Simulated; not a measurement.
# CdGa2Se4, r2SCAN: a self-consistent calculation at fixed positions

Program: an electronic-structure code (development build), plane waves with its own PAW datasets. The cell is a known structure type with other elements put in, at an estimated volume, with no exact symmetry. It was generated, and needn't be a real material.

## Input

Lengths are in Å, energies in eV and positions fractional. Keys for the starting density, mixing and convergence are left out.

```yaml
crystal:
  lattice:
    - [-0.05026969, 5.68129291, 0.08909212]
    - [5.79561341, -0.05026969, -0.04944838]
    - [2.92059467, 2.72916852, -5.64970817]
  atoms:
    - { symbol: Cd, position: [0.998644, 0.015625, 0.009262] }
    - { symbol: Ga, position: [0.75057, 0.247071, 0.51082] }
    - { symbol: Ga, position: [0.486656, 0.498329, 0.014281] }
    - { symbol: Se, position: [0.389954, 0.412173, 0.72312] }
    - { symbol: Se, position: [0.582936, 0.133297, 0.284038] }
    - { symbol: Se, position: [0.881796, 0.884252, 0.687809] }
    - { symbol: Se, position: [0.134271, 0.610529, 0.271734] }
kpoints:
  mp_grid: { grid: [4, 4, 3], shift: [0.0, 0.5, 0.5] }
magnetization:
  spin_polarized: false
scf:
  occupations: { method: fermi_dirac }
  lower_state_search: "off"
hamiltonian:
  pseudopotentials: { kind: paw }
  xc: r2scan
basis:
  ecutwfc: 500
```

## Result

- Free energy: -37765.9691 eV per cell, -5395.1384 eV per atom (its zero depends on the PAW datasets)
- Energy extrapolated to zero smearing: -37765.9691 eV per cell
- Valence electrons: 110
- k-points at the start of the run: 24
- Spin: not polarised

Electrons near each atom are the smooth valence density's integral over a sphere (radii in Å: Cd 1.40, Ga 1.40, Se 1.40). The spheres may overlap, only waves up to 11 Å⁻¹ are summed, and the values aren't ionic charges.

| Atom | Electrons |
|---|---|
| Cd 1 | 18.64 |
| Ga 2 | 12.21 |
| Ga 3 | 11.99 |
| Se 4 | 15.06 |
| Se 5 | 15.10 |
| Se 6 | 15.10 |
| Se 7 | 15.08 |

Long-wave Fourier components of the smooth valence density, as the integral over the cell of the density times exp(-iG·r), in electrons:

| h k l | d, Å | Re | Im |
|---|---|---|---|
| 0 0 1 | 5.667 | 4.72 | -2.05 |
| 0 1 1 | 5.194 | 1.25 | 7.43 |
| 1 0 0 | 5.141 | 2.79 | 7.36 |
| 0 1 0 | 5.125 | 3.30 | -12.3 |
| 1 0 1 | 5.016 | 0.91 | -12.4 |
| 1 -1 0 | 4.091 | 16.3 | 2.56 |
| 1 1 1 | 4.021 | 16.1 | -4.68 |
| 1 -1 -1 | 3.371 | 34.4 | -40.1 |
| 1 1 0 | 3.296 | 35.2 | 45.0 |
| 1 -1 1 | 3.265 | 26.9 | 43.7 |
| 1 1 2 | 3.264 | 34.7 | -47.6 |
| 1 0 -1 | 3.191 | 7.60 | -12.9 |
| 0 1 2 | 3.189 | 12.8 | -11.6 |
| 0 1 -1 | 3.141 | 3.98 | 6.94 |

This state isn't known to be the ground state.
